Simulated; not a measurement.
# Sb2K6, HSE06: a self-consistent calculation at fixed positions

Program: an electronic-structure code (development build), plane waves with its own PAW datasets. The cell is a known structure type with other elements put in, then strained and with its atoms displaced. It was generated, and needn't be a real material.

## Input

Lengths are in Å, energies in eV and positions fractional. Keys for the starting density, mixing and convergence are left out.

```yaml
crystal:
  lattice:
    - [2.982818, 5.165122, 0.009671]
    - [-2.946761, 5.144304, -0.019959]
    - [0.052325, -0.010489, 10.594536]
  atoms:
    - { symbol: Sb, position: [0.295135, 0.347187, 0.243881] }
    - { symbol: Sb, position: [0.680446, 0.657056, 0.757786] }
    - { symbol: K, position: [0.333434, 0.347017, 0.592809] }
    - { symbol: K, position: [0.673966, 0.669258, 0.074431] }
    - { symbol: K, position: [0.321457, 0.319613, 0.911584] }
    - { symbol: K, position: [0.683586, 0.660686, 0.423759] }
    - { symbol: K, position: [0.027679, 0.971748, 0.253642] }
    - { symbol: K, position: [0.016509, 0.017079, 0.76561] }
kpoints:
  mp_grid: { grid: [2, 3, 1], shift: [0, 0, 0] }
magnetization:
  spin_polarized: false
scf:
  occupations: { method: fermi_dirac, width: 0.0418 }
hamiltonian:
  pseudopotentials: { kind: paw }
  xc: hse06
basis:
  ecutwfc: 420
```

## Result

The hybrid ran on the mesh above. Its free energy and density were then corrected to a 4×4×2 mesh, by adding the change that a PBE run showed between the two meshes.

- Free energy: -22212.8901 eV per cell, -2776.6113 eV per atom (its zero depends on the PAW datasets)
- Valence electrons: 84
- k-points at the start of the run: 4
- Spin: not polarised

Electrons near each atom are the smooth valence density's integral over a sphere (radii in Å: Sb 1.40, K 1.40). The spheres may overlap, only waves up to 11 Å⁻¹ are summed, and the values aren't ionic charges.

| Atom | Electrons |
|---|---|
| Sb 1 | 13.10 |
| Sb 2 | 13.13 |
| K 3 | 7.83 |
| K 4 | 7.84 |
| K 5 | 7.84 |
| K 6 | 7.83 |
| K 7 | 7.87 |
| K 8 | 7.87 |

Long-wave Fourier components of the smooth valence density, as its integral over the cell times exp(-iG·r), in electrons:

| h k l | d, Å | Re | Im |
|---|---|---|---|
| 0 0 1 | 10.594 | 2.08 | 1.32 |
| 0 0 2 | 5.297 | -25.4 | 1.90 |
| 1 0 0 | 5.155 | -7.70 | -2.35 |
| 1 1 0 | 5.155 | -15.9 | -2.25 |
| 0 1 0 | 5.124 | -14.5 | 0.65 |
| 1 0 1 | 4.650 | -10.9 | -2.79 |
| 1 1 -1 | 4.639 | -11.1 | -1.64 |
| 1 1 1 | 4.631 | 8.49 | -0.33 |
| 0 1 -1 | 4.630 | 7.40 | -0.15 |
| 1 0 -1 | 4.622 | 11.0 | 2.07 |
| 0 1 1 | 4.596 | -5.45 | -0.55 |
| 1 0 2 | 3.709 | -11.3 | 5.89 |
| 0 1 -2 | 3.701 | -4.96 | -0.82 |
| 1 1 -2 | 3.698 | -8.82 | 0.08 |

This state isn't known to be the ground state.
